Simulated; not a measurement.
# GaSb, r2SCAN: a self-consistent calculation at fixed positions

Program: an electronic-structure code (development build), plane waves with its own PAW datasets. The cell is strained, with displaced atoms. It was generated, and needn't be a real material.

## Input

Lengths are in Å, energies in eV and positions fractional. Keys for the starting density, mixing and convergence are left out.

```yaml
crystal:
  lattice:
    - [-0.062154, 3.175282, 3.164333]
    - [3.040828, 0.038963, 3.063217]
    - [3.050352, 3.083691, 0.029438]
  atoms:
    - { symbol: Ga, position: [0.015294, 0.991007, 0.978319] }
    - { symbol: Sb, position: [0.248968, 0.2678, 0.232566] }
kpoints:
  mp_grid: { grid: [5, 5, 5], shift: [0.5, 0.0, 0.0] }
magnetization:
  spin_polarized: false
scf:
  occupations: { method: fermi_dirac }
  lower_state_search: "off"
hamiltonian:
  pseudopotentials: { kind: paw }
  xc: r2scan
basis:
  ecutwfc: 500
```

## Result

- Free energy: -10289.7542 eV per cell, -5144.8771 eV per atom (its zero depends on the PAW datasets)
- Energy extrapolated to zero smearing: -10289.7539 eV per cell
- Valence electrons: 28
- k-points at the start of the run: 63
- Spin: not polarised

Electrons near each atom are the smooth valence density's integral over a sphere (radii in Å: Ga 1.40, Sb 1.40). The spheres may overlap, only waves up to 11 Å⁻¹ are summed, and the values aren't ionic charges.

| Atom | Electrons |
|---|---|
| Ga 1 | 12.02 |
| Sb 2 | 13.20 |

Long-wave Fourier components of the smooth valence density, as its integral over the cell times exp(-iG·r), in electrons:

| h k l | d, Å | Re | Im |
|---|---|---|---|
| 1 0 0 | 3.672 | 10.0 | -11.3 |
| 1 1 1 | 3.575 | 9.81 | 11.1 |
| 0 0 1 | 3.531 | 10.9 | -8.66 |
| 0 1 0 | 3.516 | 8.70 | -9.43 |
| 1 0 1 | 3.108 | 0.14 | -0.69 |
| 1 1 0 | 3.096 | 0.14 | 0.59 |
| 0 1 1 | 3.076 | -0.05 | 1.78 |
| 2 1 1 | 2.241 | 14.2 | 0.07 |
| 1 0 -1 | 2.207 | 13.8 | -2.41 |
| 1 -1 0 | 2.204 | 13.9 | -0.38 |
| 1 1 2 | 2.168 | 13.5 | 2.44 |
| 1 2 1 | 2.158 | 13.6 | 0.45 |
| 0 1 -1 | 2.149 | 13.4 | -1.96 |
| 2 0 1 | 1.906 | 5.95 | 5.03 |

This state isn't known to be the ground state.
